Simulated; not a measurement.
# Ag2F8Au2, r2SCAN: a self-consistent calculation at fixed positions

Program: an electronic-structure code (development build), plane waves with its own PAW datasets. The cell is a known structure type with other elements put in, at an estimated volume, with no exact symmetry. It was generated, and needn't be a real material.

## Input

Lengths are in Å, energies in eV and positions fractional. Keys for the starting density, mixing and convergence are left out.

```yaml
crystal:
  lattice:
    - [-0.02339236, 5.50527888, -0.01205626]
    - [5.67583208, -0.02339236, -0.16347324]
    - [2.97889064, 2.75220256, -5.38954394]
  atoms:
    - { symbol: Ag, position: [0.251078, 0.23195, 0.527806] }
    - { symbol: Ag, position: [0.760482, 0.735853, 0.504065] }
    - { symbol: F, position: [0.524571, 0.010672, 0.278446] }
    - { symbol: F, position: [0.030983, 0.215478, 0.23839] }
    - { symbol: F, position: [0.220157, 0.712537, 0.2228] }
    - { symbol: F, position: [0.679649, 0.537325, 0.248361] }
    - { symbol: F, position: [0.929029, 0.801094, 0.759932] }
    - { symbol: F, position: [0.428609, 0.950576, 0.76908] }
    - { symbol: F, position: [0.286816, 0.442602, 0.738403] }
    - { symbol: F, position: [0.784594, 0.310606, 0.759201] }
    - { symbol: Au, position: [0.491574, 0.008582, 0.989335] }
    - { symbol: Au, position: [0.020889, 0.503224, 0.968048] }
kpoints:
  mp_grid: { grid: [4, 4, 4], shift: [0.5, 0.0, 0.0] }
magnetization:
  spin_polarized: false
scf:
  occupations: { method: fermi_dirac }
  lower_state_search: "off"
hamiltonian:
  pseudopotentials: { kind: paw }
  xc: r2scan
basis:
  ecutwfc: 500
```

## Result

- Free energy: -48002.8825 eV per cell, -4000.2402 eV per atom (its zero depends on the PAW datasets)
- Energy extrapolated to zero smearing: -48002.8821 eV per cell
- Valence electrons: 132
- k-points at the start of the run: 32
- Spin: not polarised

Electrons near each atom are the smooth valence density's integral over a sphere (radii in Å: Ag 1.40, F 0.96, Au 1.40). The spheres may overlap, only waves up to 11 Å⁻¹ are summed, and the values aren't ionic charges.

| Atom | Electrons |
|---|---|
| Ag 1 | 17.86 |
| Ag 2 | 17.82 |
| F 3 | 6.69 |
| F 4 | 6.79 |
| F 5 | 6.85 |
| F 6 | 6.66 |
| F 7 | 6.78 |
| F 8 | 6.81 |
| F 9 | 6.81 |
| F 10 | 6.81 |
| Au 11 | 18.86 |
| Au 12 | 18.59 |

Long-wave Fourier components of the smooth valence density, as the integral over the cell of the density times exp(-iG·r), in electrons:

| h k l | d, Å | Re | Im |
|---|---|---|---|
| 0 0 1 | 5.295 | 0.25 | 7.46 |
| 0 1 1 | 5.122 | 3.21 | -1.69 |
| 1 0 1 | 4.894 | 2.43 | -0.05 |
| 0 1 0 | 4.882 | 0.15 | 0.39 |
| 1 0 0 | 4.875 | -0.87 | -3.52 |
| 1 -1 0 | 3.966 | -8.64 | -3.54 |
| 1 1 1 | 3.932 | -9.08 | -5.59 |
| 1 -1 -1 | 3.232 | -53.7 | 2.57 |
| 1 1 2 | 3.225 | -49.6 | -1.55 |
| 1 -1 1 | 3.120 | -47.1 | 3.80 |
| 1 1 0 | 3.094 | -49.3 | -3.35 |
| 0 1 2 | 3.077 | -1.72 | 0.71 |
| 1 0 2 | 2.978 | -5.29 | -1.27 |
| 1 0 -1 | 2.965 | -1.29 | -5.56 |

This state isn't known to be the ground state.
